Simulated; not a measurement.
# Mg4Ru2Sm2, r2SCAN: a self-consistent calculation at fixed positions

Program: an electronic-structure code (development build), plane waves with its own PAW datasets. The cell is a known structure type with other elements put in, then strained and with its atoms displaced. It was generated, and needn't be a real material.

## Input

Lengths are in Å, energies in eV and positions fractional. Keys for the starting density, mixing and convergence are left out.

```yaml
crystal:
  lattice:
    - [4.507458, -0.00243, -0.01382]
    - [-0.002204, 4.109498, -0.019793]
    - [-1.7987, -0.038487, 8.131176]
  atoms:
    - { symbol: Mg, position: [0.046036, 0.188644, 0.107573] }
    - { symbol: Mg, position: [0.992772, 0.751751, 0.896595] }
    - { symbol: Ru, position: [0.114915, 0.229694, 0.397421] }
    - { symbol: Ru, position: [0.915386, 0.79301, 0.598008] }
    - { symbol: Sm, position: [0.444361, 0.198297, 0.813381] }
    - { symbol: Sm, position: [0.585876, 0.749837, 0.168251] }
    - { symbol: Mg, position: [0.617121, 0.229518, 0.516701] }
    - { symbol: Mg, position: [0.325334, 0.758815, 0.485069] }
kpoints:
  mp_grid: { grid: [4, 5, 3], shift: [0.0, 0.5, 0.0] }
magnetization:
  spin_polarized: false
scf:
  occupations: { method: fermi_dirac }
  lower_state_search: standard
hamiltonian:
  pseudopotentials: { kind: paw }
  xc: r2scan
basis:
  ecutwfc: 500
```

## Result

- Free energy: -35986.9564 eV per cell, -4498.3695 eV per atom (its zero depends on the PAW datasets)
- Energy extrapolated to zero smearing: -35986.7654 eV per cell
- Valence electrons: 104
- k-points at the start of the run: 31
- Spin: not polarised

Electrons near each atom are the smooth valence density's integral over a sphere (radii in Å: Mg 1.40, Ru 1.40, Sm 1.40). The spheres may overlap, only waves up to 11 Å⁻¹ are summed, and the values aren't ionic charges.

| Atom | Electrons |
|---|---|
| Mg 1 | 9.42 |
| Mg 2 | 9.37 |
| Ru 3 | 15.50 |
| Ru 4 | 15.41 |
| Sm 5 | 13.79 |
| Sm 6 | 13.76 |
| Mg 7 | 9.98 |
| Mg 8 | 10.12 |

Long-wave Fourier components of the smooth valence density, as its integral over the cell times exp(-iG·r), in electrons:

| h k l | d, Å | Re | Im |
|---|---|---|---|
| 0 0 1 | 8.125 | -15.3 | 0.30 |
| 1 0 0 | 4.398 | 5.81 | -3.82 |
| 1 0 -1 | 4.280 | 0.17 | 4.11 |
| 0 1 0 | 4.109 | 13.1 | 0.87 |
| 0 0 2 | 4.063 | 13.7 | -1.63 |
| 0 1 -1 | 3.681 | 1.46 | -0.35 |
| 0 1 1 | 3.653 | -4.41 | 4.09 |
| 1 0 1 | 3.556 | -4.36 | 1.90 |
| 1 0 -2 | 3.375 | -7.94 | -2.75 |
| 1 -1 0 | 3.007 | 12.0 | -4.90 |
| 1 1 0 | 2.998 | -7.21 | 2.99 |
| 1 1 -1 | 2.967 | 24.7 | -4.35 |
| 1 -1 -1 | 2.961 | -23.9 | 7.53 |
| 0 1 -2 | 2.903 | -13.4 | 4.07 |

This state isn't known to be the ground state.
